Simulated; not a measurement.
# Br6Nb2Cs2, r2SCAN: a self-consistent calculation at fixed positions

Program: an electronic-structure code (development build), plane waves with its own PAW datasets. The cell is a known structure type with other elements put in, then strained and with its atoms displaced. It was generated, and needn't be a real material.

## Input

Lengths are in Å, energies in eV and positions fractional. Keys for the starting density, mixing and convergence are left out.

```yaml
crystal:
  lattice:
    - [3.927764, 6.751054, -0.001071]
    - [-3.88063, 6.723841, -0.015565]
    - [0.012035, -0.007975, 6.405774]
  atoms:
    - { symbol: Br, position: [0.165206, 0.161812, 0.226283] }
    - { symbol: Br, position: [0.820272, 0.376763, 0.785419] }
    - { symbol: Br, position: [0.685994, 0.17557, 0.287283] }
    - { symbol: Br, position: [0.861763, 0.837349, 0.774746] }
    - { symbol: Br, position: [0.164368, 0.701855, 0.252999] }
    - { symbol: Br, position: [0.342114, 0.817592, 0.724271] }
    - { symbol: Nb, position: [0.004384, 0.01975, 0.977261] }
    - { symbol: Nb, position: [0.951995, 0.003991, 0.529266] }
    - { symbol: Cs, position: [0.275235, 0.379902, 0.729678] }
    - { symbol: Cs, position: [0.696017, 0.675837, 0.192683] }
kpoints:
  mp_grid: { grid: [3, 3, 3], shift: [0.0, 0.0, 0.5] }
magnetization:
  spin_polarized: false
scf:
  occupations: { method: fermi_dirac, width: 0.0105 }
  lower_state_search: "off"
hamiltonian:
  pseudopotentials: { kind: paw }
  xc: r2scan
basis:
  ecutwfc: 500
```

## Result

- Free energy: -37266.6037 eV per cell, -3726.6604 eV per atom (its zero depends on the PAW datasets)
- Energy extrapolated to zero smearing: -37266.6008 eV per cell
- Valence electrons: 86
- k-points at the start of the run: 14
- Spin: not polarised

Electrons near each atom are the smooth valence density's integral over a sphere (radii in Å: Br 1.40, Nb 1.40, Cs 1.40). The spheres may overlap, only waves up to 11 Å⁻¹ are summed, and the values aren't ionic charges.

| Atom | Electrons |
|---|---|
| Br 1 | 6.16 |
| Br 2 | 6.15 |
| Br 3 | 6.24 |
| Br 4 | 6.38 |
| Br 5 | 6.15 |
| Br 6 | 6.11 |
| Nb 7 | 11.26 |
| Nb 8 | 11.41 |
| Cs 9 | 6.68 |
| Cs 10 | 6.68 |

Long-wave Fourier components of the smooth valence density, as its integral over the cell times exp(-iG·r), in electrons:

| h k l | d, Å | Re | Im |
|---|---|---|---|
| 1 0 0 | 6.777 | 25.3 | 2.82 |
| 1 1 0 | 6.737 | 21.3 | 0.68 |
| 0 1 0 | 6.736 | 19.4 | 1.44 |
| 0 0 1 | 6.406 | 2.27 | 4.00 |
| 1 0 1 | 4.660 | 3.77 | 3.41 |
| 0 1 -1 | 4.652 | -0.75 | 1.31 |
| 1 0 -1 | 4.650 | 0.52 | -3.28 |
| 1 1 -1 | 4.648 | -0.74 | -9.45 |
| 1 1 1 | 4.636 | -3.40 | -4.94 |
| 0 1 1 | 4.631 | -1.61 | 0.12 |
| 2 1 0 | 3.905 | 15.8 | 4.67 |
| 1 -1 0 | 3.904 | 16.7 | 3.58 |
| 1 2 0 | 3.882 | 17.5 | 1.45 |
| 2 0 0 | 3.388 | -2.42 | 3.58 |

This state isn't known to be the ground state.
